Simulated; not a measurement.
# Au3H3Ce3, r2SCAN +U: a self-consistent calculation at fixed positions

Program: an electronic-structure code (development build), plane waves with its own PAW datasets. The cell is a known structure type with other elements put in, at an estimated volume. It was generated, and needn't be a real material.

## Input

Lengths are in Å, energies in eV and positions fractional. Keys for the starting density, mixing and convergence are left out.

```yaml
crystal:
  lattice:
    - [7.13514897, 0.0, 0.0]
    - [-3.56757398, 6.17922029, 0.0]
    - [0.0, 0.0, 3.6067081]
  atoms:
    - { symbol: Au, position: [0.0, 0.0, 0.5] }
    - { symbol: H, position: [0.245, 0.0, 0.0] }
    - { symbol: H, position: [0.755, 0.755, 0.0] }
    - { symbol: H, position: [0.0, 0.245, 0.0] }
    - { symbol: Au, position: [0.3333, 0.6667, 0.0] }
    - { symbol: Au, position: [0.6667, 0.3333, 0.0] }
    - { symbol: Ce, position: [0.585, 0.0, 0.5], spin: 1.0 }
    - { symbol: Ce, position: [0.415, 0.415, 0.5], spin: 1.0 }
    - { symbol: Ce, position: [0.0, 0.585, 0.5], spin: 1.0 }
kpoints:
  mp_grid: { grid: [3, 3, 5], shift: [0.0, 0.0, 0.0] }
magnetization:
  spin_polarized: true
scf:
  occupations: { method: fermi_dirac }
hamiltonian:
  pseudopotentials: { kind: paw }
  xc: r2scan
  hubbard:
    projectors: all-electron-ortho-atomic
    sites: [{ species: Ce, l: f, u_eff: 4.31 }]
basis:
  ecutwfc: 500
```

## Result

- Free energy: -59305.0932 eV per cell, -6589.4548 eV per atom (its zero depends on the PAW datasets)
- Energy extrapolated to zero smearing: -59305.0154 eV per cell
- Valence electrons: 96
- k-points at the start of the run: 23 (the crystal's symmetry wasn't imposed)
- Spin: collinear
- Total spin moment of the cell: about 3.4 μB

Electrons near each atom are the smooth valence density's integral over a sphere (radii in Å: Au 1.40, H 0.66, Ce 1.40). The spheres may overlap, only waves up to 11 Å⁻¹ are summed, and the values aren't ionic charges. The spin moments are the program's own, from other spheres that don't overlap.

| Atom | Electrons | Spin moment, μB |
|---|---|---|
| Au 1 | 17.86 | -0.01 |
| H 2 | 0.52 | -0.01 |
| H 3 | 0.52 | -0.01 |
| H 4 | 0.52 | -0.01 |
| Au 5 | 18.29 | 0.00 |
| Au 6 | 18.29 | 0.00 |
| Ce 7 | 9.52 | 1.02 |
| Ce 8 | 9.52 | 1.02 |
| Ce 9 | 9.52 | 1.02 |

Long-wave Fourier components of the smooth valence density, as its integral over the cell times exp(-iG·r), in electrons:

| h k l | d, Å | Re | Im |
|---|---|---|---|
| 1 0 0 | 6.179 | -5.67 | 0.00 |
| 0 1 0 | 6.179 | -5.67 | 0.00 |
| 1 -1 0 | 6.179 | -5.69 | 0.00 |
| 0 0 1 | 3.607 | -2.12 | 0.00 |
| 1 1 0 | 3.568 | 32.4 | 9.67 |
| 2 -1 0 | 3.568 | 32.4 | -9.67 |
| 1 -2 0 | 3.568 | 32.4 | 9.67 |
| 1 0 1 | 3.115 | -20.0 | 0.00 |
| 1 0 -1 | 3.115 | -20.0 | 0.00 |
| 0 1 1 | 3.115 | -20.0 | 0.00 |
| 0 1 -1 | 3.115 | -20.0 | 0.00 |
| 1 -1 1 | 3.115 | -20.0 | 0.00 |
| 1 -1 -1 | 3.115 | -20.0 | 0.00 |
| 2 0 0 | 3.090 | 8.76 | 0.00 |

This state isn't known to be the ground state. An open f shell has many self-consistent states, and a run often ends in a higher one.
